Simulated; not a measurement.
# Cs2Lu2Cd2Te6, a composed functional: a self-consistent calculation at fixed positions

Program: an electronic-structure code (development build), plane waves with its own PAW datasets. The cell is strained, with displaced atoms. It was generated, and needn't be a real material.

## Input

Lengths are in Å, energies in eV and positions fractional. Keys for the starting density, mixing and convergence are left out.

```yaml
crystal:
  lattice:
    - [4.26649, -0.088606, -0.000137]
    - [2.301136, -8.289582, -0.063332]
    - [0.00036, -0.087693, -11.433266]
  atoms:
    - { symbol: Cs, position: [0.761577, 0.496997, 0.261015] }
    - { symbol: Cs, position: [0.232575, 0.505323, 0.721357] }
    - { symbol: Lu, position: [0.925697, 0.01136, 0.528103] }
    - { symbol: Lu, position: [0.023981, 0.987519, 0.988328] }
    - { symbol: Cd, position: [0.501512, 0.115448, 0.259903] }
    - { symbol: Cd, position: [0.541892, 0.933869, 0.780759] }
    - { symbol: Te, position: [0.348614, 0.252521, 0.463427] }
    - { symbol: Te, position: [0.60388, 0.748403, 0.964662] }
    - { symbol: Te, position: [0.614108, 0.77541, 0.534463] }
    - { symbol: Te, position: [0.285548, 0.280585, 0.044245] }
    - { symbol: Te, position: [0.055418, 0.879615, 0.248664] }
    - { symbol: Te, position: [0.958772, 0.137599, 0.751023] }
kpoints:
  mp_grid: { grid: [5, 3, 2], shift: [0.5, 0.0, 0.5] }
magnetization:
  spin_polarized: false
scf:
  occupations: { method: fermi_dirac }
  lower_state_search: "off"
hamiltonian:
  pseudopotentials: { kind: paw }
  xc: { exchange: b88, correlation: pbe }
basis:
  ecutwfc: 420
```

## Result

- Free energy: -99486.4249 eV per cell, -8290.5354 eV per atom (its zero depends on the PAW datasets)
- Energy extrapolated to zero smearing: -99486.4247 eV per cell
- Valence electrons: 204
- k-points at the start of the run: 15
- Spin: not polarised

Electrons near each atom are the smooth valence density's integral over a sphere (radii in Å: Cs 1.40, Lu 1.40, Cd 1.40, Te 1.40). The spheres may overlap, only waves up to 11 Å⁻¹ are summed, and the values aren't ionic charges.

| Atom | Electrons |
|---|---|
| Cs 1 | 6.71 |
| Cs 2 | 6.70 |
| Lu 3 | 22.95 |
| Lu 4 | 22.85 |
| Cd 5 | 18.85 |
| Cd 6 | 18.92 |
| Te 7 | 14.30 |
| Te 8 | 14.29 |
| Te 9 | 14.25 |
| Te 10 | 14.15 |
| Te 11 | 14.21 |
| Te 12 | 14.34 |

Long-wave Fourier components of the smooth valence density, as its integral over the cell times exp(-iG·r), in electrons:

| h k l | d, Å | Re | Im |
|---|---|---|---|
| 0 0 1 | 11.432 | 0.81 | 4.44 |
| 0 1 0 | 8.239 | 82.3 | -5.63 |
| 0 1 1 | 6.733 | -12.4 | 14.6 |
| 0 1 -1 | 6.636 | 11.9 | -2.58 |
| 0 0 2 | 5.716 | 17.7 | 1.95 |
| 0 1 2 | 4.731 | 3.50 | 11.1 |
| 0 1 -2 | 4.663 | 8.82 | 2.06 |
| 1 1 0 | 4.170 | -5.99 | 7.27 |
| 0 2 0 | 4.120 | 14.4 | 4.63 |
| 1 0 0 | 4.087 | 1.81 | 3.03 |
| 1 1 1 | 3.922 | 20.5 | -13.0 |
| 1 1 -1 | 3.913 | -19.5 | -15.9 |
| 0 2 1 | 3.895 | -1.18 | 20.4 |
| 0 2 -1 | 3.857 | 3.88 | -2.23 |

This state isn't known to be the ground state.
